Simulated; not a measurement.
# Ag2Te4Ga2Se, r2SCAN: a self-consistent calculation at fixed positions

Program: an electronic-structure code (development build), plane waves with its own PAW datasets. The cell is a crystal's, with a point defect. It was generated, and needn't be a real material.

## Input

Lengths are in Å, energies in eV and positions fractional. Keys for the starting density, mixing and convergence are left out.

```yaml
crystal:
  lattice:
    - [0.00347, 6.608468, -0.001996]
    - [6.563023, 0.00347, 0.011966]
    - [3.271886, 3.307864, -6.060297]
  atoms:
    - { symbol: Ag, position: [1.4e-05, 0.019677, 0.988012] }
    - { symbol: Ag, position: [0.74616, 0.259503, 0.498247] }
    - { symbol: Te, position: [0.37935, 0.375938, 0.770114] }
    - { symbol: Te, position: [0.637423, 0.147674, 0.23519] }
    - { symbol: Te, position: [0.876881, 0.858703, 0.759449] }
    - { symbol: Te, position: [0.127789, 0.625081, 0.267865] }
    - { symbol: Ga, position: [0.485434, 0.481278, 0.010645] }
    - { symbol: Ga, position: [0.242625, 0.75178, 0.479707] }
    - { symbol: Se, position: [0.92175, 0.418481, 0.736209] }
kpoints:
  mp_grid: { grid: [3, 3, 3], shift: [0.5, 0.0, 0.0] }
magnetization:
  spin_polarized: false
scf:
  occupations: { method: fermi_dirac, width: 0.0606 }
  lower_state_search: "off"
hamiltonian:
  pseudopotentials: { kind: paw }
  xc: r2scan
basis:
  ecutwfc: 500
```

## Result

- Free energy: -56245.1604 eV per cell, -6249.4623 eV per atom (its zero depends on the PAW datasets)
- Energy extrapolated to zero smearing: -56245.1421 eV per cell
- Valence electrons: 144
- k-points at the start of the run: 14
- Spin: not polarised

Electrons near each atom are the smooth valence density's integral over a sphere (radii in Å: Ag 1.40, Te 1.40, Ga 1.40, Se 1.40). The spheres may overlap, only waves up to 11 Å⁻¹ are summed, and the values aren't ionic charges.

| Atom | Electrons |
|---|---|
| Ag 1 | 18.09 |
| Ag 2 | 18.04 |
| Te 3 | 14.16 |
| Te 4 | 14.13 |
| Te 5 | 14.08 |
| Te 6 | 14.17 |
| Ga 7 | 11.94 |
| Ga 8 | 12.04 |
| Se 9 | 15.07 |

Long-wave Fourier components of the smooth valence density, as its integral over the cell times exp(-iG·r), in electrons:

| h k l | d, Å | Re | Im |
|---|---|---|---|
| 0 0 1 | 6.065 | 1.06 | 13.2 |
| 1 0 1 | 5.805 | -6.02 | 8.13 |
| 1 0 0 | 5.802 | 18.5 | 11.7 |
| 0 1 0 | 5.781 | -10.5 | -16.0 |
| 0 1 1 | 5.763 | 14.3 | -9.96 |
| 1 1 1 | 4.659 | 11.8 | -8.37 |
| 1 -1 0 | 4.654 | -13.5 | -2.31 |
| 1 1 0 | 3.699 | 43.8 | 33.5 |
| 1 -1 1 | 3.698 | 52.1 | 36.3 |
| 1 1 2 | 3.691 | 46.4 | -28.1 |
| 1 -1 -1 | 3.687 | 51.1 | -30.2 |
| 1 0 2 | 3.450 | 0.61 | 0.88 |
| 0 1 -1 | 3.448 | 1.47 | 8.13 |
| 1 0 -1 | 3.448 | 7.59 | -16.0 |

This state isn't known to be the ground state.
